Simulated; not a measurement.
# Sm2Se8Ge2K2, r2SCAN: a self-consistent calculation at fixed positions

Program: an electronic-structure code (development build), plane waves with its own PAW datasets. The cell is a slab in vacuum. It was generated, and needn't be a real material.

## Input

Lengths are in Å, energies in eV and positions fractional. Keys for the starting density, mixing and convergence are left out.

```yaml
crystal:
  lattice:
    - [8.899713, 0.0, 0.0]
    - [2.100433, -9.395721, 0.0]
    - [0.0, 0.0, 13.749873]
  atoms:
    - { symbol: Sm, position: [0.413204, 0.189851, 0.075288] }
    - { symbol: Sm, position: [0.529842, 0.709474, 0.056839] }
    - { symbol: Se, position: [0.681167, 0.945002, 0.063804] }
    - { symbol: Se, position: [0.19038, 0.208181, 0.243942] }
    - { symbol: Se, position: [0.643311, 0.185261, 0.258125] }
    - { symbol: Se, position: [0.267896, 0.952523, 0.050211] }
    - { symbol: Ge, position: [0.587236, 0.438209, 0.248912] }
    - { symbol: Ge, position: [0.239763, 0.946565, 0.221317] }
    - { symbol: Se, position: [0.056594, 0.882968, 0.291105] }
    - { symbol: Se, position: [0.781897, 0.53818, 0.182121] }
    - { symbol: Se, position: [0.361562, 0.512929, 0.147781] }
    - { symbol: Se, position: [0.479619, 0.835455, 0.281917] }
    - { symbol: K, position: [0.023964, 0.695345, 0.071111] }
    - { symbol: K, position: [0.908393, 0.193913, 0.058359] }
kpoints:
  mp_grid: { grid: [2, 2, 1], shift: [0.5, 0.5, 0.0] }
magnetization:
  spin_polarized: false
scf:
  occupations: { method: fermi_dirac }
  lower_state_search: standard
hamiltonian:
  pseudopotentials: { kind: paw }
  xc: r2scan
basis:
  ecutwfc: 500
```

## Result

- Free energy: -72031.9592 eV per cell, -5145.1399 eV per atom (its zero depends on the PAW datasets)
- Energy extrapolated to zero smearing: -72031.6873 eV per cell
- Valence electrons: 206
- k-points at the start of the run: 2
- Spin: not polarised

Electrons near each atom are the smooth valence density's integral over a sphere (radii in Å: Sm 1.40, Se 1.40, Ge 1.40, K 1.40). The spheres may overlap, only waves up to 11 Å⁻¹ are summed, and the values aren't ionic charges.

| Atom | Electrons |
|---|---|
| Sm 1 | 13.60 |
| Sm 2 | 13.62 |
| Se 3 | 14.98 |
| Se 4 | 14.93 |
| Se 5 | 14.85 |
| Se 6 | 15.19 |
| Ge 7 | 12.86 |
| Ge 8 | 13.42 |
| Se 9 | 15.15 |
| Se 10 | 15.03 |
| Se 11 | 15.06 |
| Se 12 | 14.92 |
| K 13 | 7.80 |
| K 14 | 7.79 |

Long-wave Fourier components of the smooth valence density, as its integral over the cell times exp(-iG·r), in electrons:

| h k l | d, Å | Re | Im |
|---|---|---|---|
| 0 0 1 | 13.750 | 83.8 | -147 |
| 0 1 0 | 9.396 | 30.7 | 9.23 |
| 1 0 0 | 8.685 | -41.7 | -15.4 |
| 0 1 1 | 7.758 | 11.3 | -5.86 |
| 0 1 -1 | 7.758 | 10.7 | 21.7 |
| 1 0 1 | 7.343 | -33.7 | 22.4 |
| 1 0 -1 | 7.343 | -10.6 | -32.4 |
| 1 1 0 | 7.210 | 11.6 | -27.1 |
| 0 0 2 | 6.875 | -43.4 | -67.7 |
| 1 1 1 | 6.385 | -30.5 | -24.1 |
| 1 1 -1 | 6.385 | 11.0 | 8.17 |
| 1 -1 0 | 5.780 | 6.66 | -27.0 |
| 0 1 2 | 5.548 | 10.7 | 23.5 |
| 0 1 -2 | 5.548 | 8.80 | 4.43 |

This state isn't known to be the ground state.
